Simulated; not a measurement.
# O3Ni2Cs2, LDA with spin-orbit coupling: a self-consistent calculation at fixed positions

Program: an electronic-structure code (development build), plane waves with its own PAW datasets. The cell is a known structure type with other elements put in, at an estimated volume. It was generated, and needn't be a real material.

## Input

Lengths are in Å, energies in eV and positions fractional. Keys for the starting density, mixing and convergence are left out.

```yaml
crystal:
  lattice:
    - [2.937654, 5.088165, 0.0]
    - [-2.937654, 5.088165, 0.0]
    - [0.0, -3.392107, 4.859408]
  atoms:
    - { symbol: O, position: [0.0, 0.0, 0.5] }
    - { symbol: O, position: [0.5, 0.0, 0.5] }
    - { symbol: O, position: [0.0, 0.5, 0.5] }
    - { symbol: Ni, position: [0.2351, 0.2351, 0.7053], spin: 2, spin_axis: [0.0, -0.57239, 0.81998] }
    - { symbol: Ni, position: [0.7649, 0.7649, 0.2947], spin: 2, spin_axis: [0.0, -0.57239, 0.81998] }
    - { symbol: Cs, position: [0.0, 0.0, 0.0] }
    - { symbol: Cs, position: [0.5, 0.5, 0.5] }
kpoints:
  mp_grid: { grid: [4, 4, 4], shift: [0.0, 0.0, 0.5] }
magnetization:
  noncollinear: true
  spin_orbit: true
scf:
  occupations: { method: fermi_dirac, width: 0.0585 }
hamiltonian:
  pseudopotentials: { kind: paw_fr }
  xc: lda
basis:
  ecutwfc: 420
```

## Result

- Free energy: -24226.5531 eV per cell, -3460.9362 eV per atom (its zero depends on the PAW datasets)
- Energy extrapolated to zero smearing: -24226.5042 eV per cell
- Valence electrons: 72
- k-points at the start of the run: 20
- Spin: spinor wavefunctions
- Total spin moment of the cell: about (0.0, 0.0, 1.3) μB

Electrons near each atom are the smooth valence density's integral over a sphere (radii in Å: O 0.95, Ni 1.38, Cs 1.40). The spheres may overlap, only waves up to 11 Å⁻¹ are summed, and the values aren't ionic charges. The spin moments are the program's own, under a smooth weight round each atom that overlaps its neighbours', so an atom can show some of a neighbour's spin and they needn't add up to the total.

| Atom | Electrons | Spin moment (x, y, z), μB |
|---|---|---|
| O 1 | 5.49 | 0.00, 0.00, 0.15 |
| O 2 | 5.49 | 0.00, 0.00, 0.15 |
| O 3 | 5.49 | 0.00, 0.00, 0.15 |
| Ni 4 | 17.54 | 0.00, -0.01, 0.45 |
| Ni 5 | 17.54 | 0.00, -0.01, 0.45 |
| Cs 6 | 6.72 | 0.00, 0.00, 0.00 |
| Cs 7 | 6.70 | 0.00, 0.00, 0.01 |

Long-wave Fourier components of the smooth valence density, as its integral over the cell times exp(-iG·r), in electrons:

| h k l | d, Å | Re | Im |
|---|---|---|---|
| 0 0 1 | 4.859 | -25.4 | 0.00 |
| 0 1 0 | 4.804 | 8.48 | 0.00 |
| 1 0 0 | 4.804 | 8.48 | 0.00 |
| 1 1 -1 | 4.804 | 8.48 | 0.00 |
| 1 1 0 | 4.172 | -25.2 | 0.00 |
| 0 1 -1 | 4.172 | -25.2 | 0.00 |
| 1 0 -1 | 4.172 | -25.2 | 0.00 |
| 0 1 1 | 2.963 | 26.4 | 0.00 |
| 1 0 1 | 2.963 | 26.4 | 0.00 |
| 1 1 -2 | 2.963 | 26.4 | 0.00 |
| 1 -1 0 | 2.938 | 28.0 | 0.00 |
| 1 2 -1 | 2.938 | 28.0 | 0.00 |
| 2 1 -1 | 2.938 | 28.0 | 0.00 |
| 1 1 1 | 2.530 | 14.9 | 0.00 |

This state isn't known to be the ground state.
